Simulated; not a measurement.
# Sr4Sn2S8, r2SCAN: a self-consistent calculation at fixed positions

Program: an electronic-structure code (development build), plane waves with its own PAW datasets. The cell is strained, with displaced atoms. It was generated, and needn't be a real material.

## Input

Lengths are in Å, energies in eV and positions fractional. Keys for the starting density, mixing and convergence are left out.

```yaml
crystal:
  lattice:
    - [-10.044063, -0.00215, 0.008415]
    - [-0.004166, -5.317445, 3.704124]
    - [-0.001943, 5.328395, 3.719713]
  atoms:
    - { symbol: Sr, position: [0.010383, 0.222898, 0.20592] }
    - { symbol: Sr, position: [0.477809, 0.248787, 0.261874] }
    - { symbol: Sr, position: [0.750199, 0.541663, 0.854787] }
    - { symbol: Sr, position: [0.261569, 0.856732, 0.471852] }
    - { symbol: Sn, position: [0.758602, 0.914072, 0.458561] }
    - { symbol: Sn, position: [0.238656, 0.470583, 0.939843] }
    - { symbol: S, position: [0.929134, 0.08205, 0.670112] }
    - { symbol: S, position: [0.049275, 0.681253, 0.099035] }
    - { symbol: S, position: [0.564677, 0.102412, 0.64102] }
    - { symbol: S, position: [0.437059, 0.674824, 0.089569] }
    - { symbol: S, position: [0.733146, 0.515392, 0.368722] }
    - { symbol: S, position: [0.24025, 0.37075, 0.513412] }
    - { symbol: S, position: [0.759117, 0.920926, 0.056535] }
    - { symbol: S, position: [0.244814, 0.12955, 0.998914] }
kpoints:
  mp_grid: { grid: [2, 3, 3], shift: [0.5, 0.0, 0.5] }
magnetization:
  spin_polarized: false
scf:
  occupations: { method: gaussian, width: 0.0107 }
  lower_state_search: "off"
hamiltonian:
  pseudopotentials: { kind: paw }
  xc: r2scan
basis:
  ecutwfc: 500
```

## Result

- Free energy: -33564.2784 eV per cell, -2397.4485 eV per atom (its zero depends on the PAW datasets)
- Energy extrapolated to zero smearing: -33564.2784 eV per cell
- Valence electrons: 116
- k-points at the start of the run: 9
- Spin: not polarised

Electrons near each atom are the smooth valence density's integral over a sphere (radii in Å: Sr 1.40, Sn 1.40, S 1.32). The spheres may overlap, only waves up to 11 Å⁻¹ are summed, and the values aren't ionic charges.

| Atom | Electrons |
|---|---|
| Sr 1 | 8.01 |
| Sr 2 | 8.00 |
| Sr 3 | 8.15 |
| Sr 4 | 7.94 |
| Sn 5 | 12.39 |
| Sn 6 | 12.36 |
| S 7 | 5.41 |
| S 8 | 5.34 |
| S 9 | 5.33 |
| S 10 | 5.32 |
| S 11 | 5.33 |
| S 12 | 5.33 |
| S 13 | 5.44 |
| S 14 | 5.46 |

Long-wave Fourier components of the smooth valence density, as the integral over the cell of the density times exp(-iG·r), in electrons:

| h k l | d, Å | Re | Im |
|---|---|---|---|
| 1 0 0 | 10.044 | 1.36 | -0.95 |
| 0 0 1 | 6.098 | 2.34 | -11.5 |
| 0 1 0 | 6.081 | 0.66 | -4.39 |
| 0 1 -1 | 5.323 | -20.3 | 2.01 |
| 1 0 1 | 5.215 | 3.30 | -12.5 |
| 1 0 -1 | 5.210 | 5.34 | -14.1 |
| 1 1 0 | 5.206 | -8.47 | 13.5 |
| 1 -1 0 | 5.198 | 11.5 | 12.9 |
| 2 0 0 | 5.022 | -27.3 | 1.19 |
| 1 1 -1 | 4.704 | -2.73 | -1.02 |
| 1 -1 1 | 4.702 | 2.13 | 1.81 |
| 2 0 1 | 3.879 | 5.57 | -12.9 |
| 2 1 0 | 3.875 | 4.57 | -11.0 |
| 2 0 -1 | 3.874 | 3.28 | 9.97 |

This state isn't known to be the ground state.
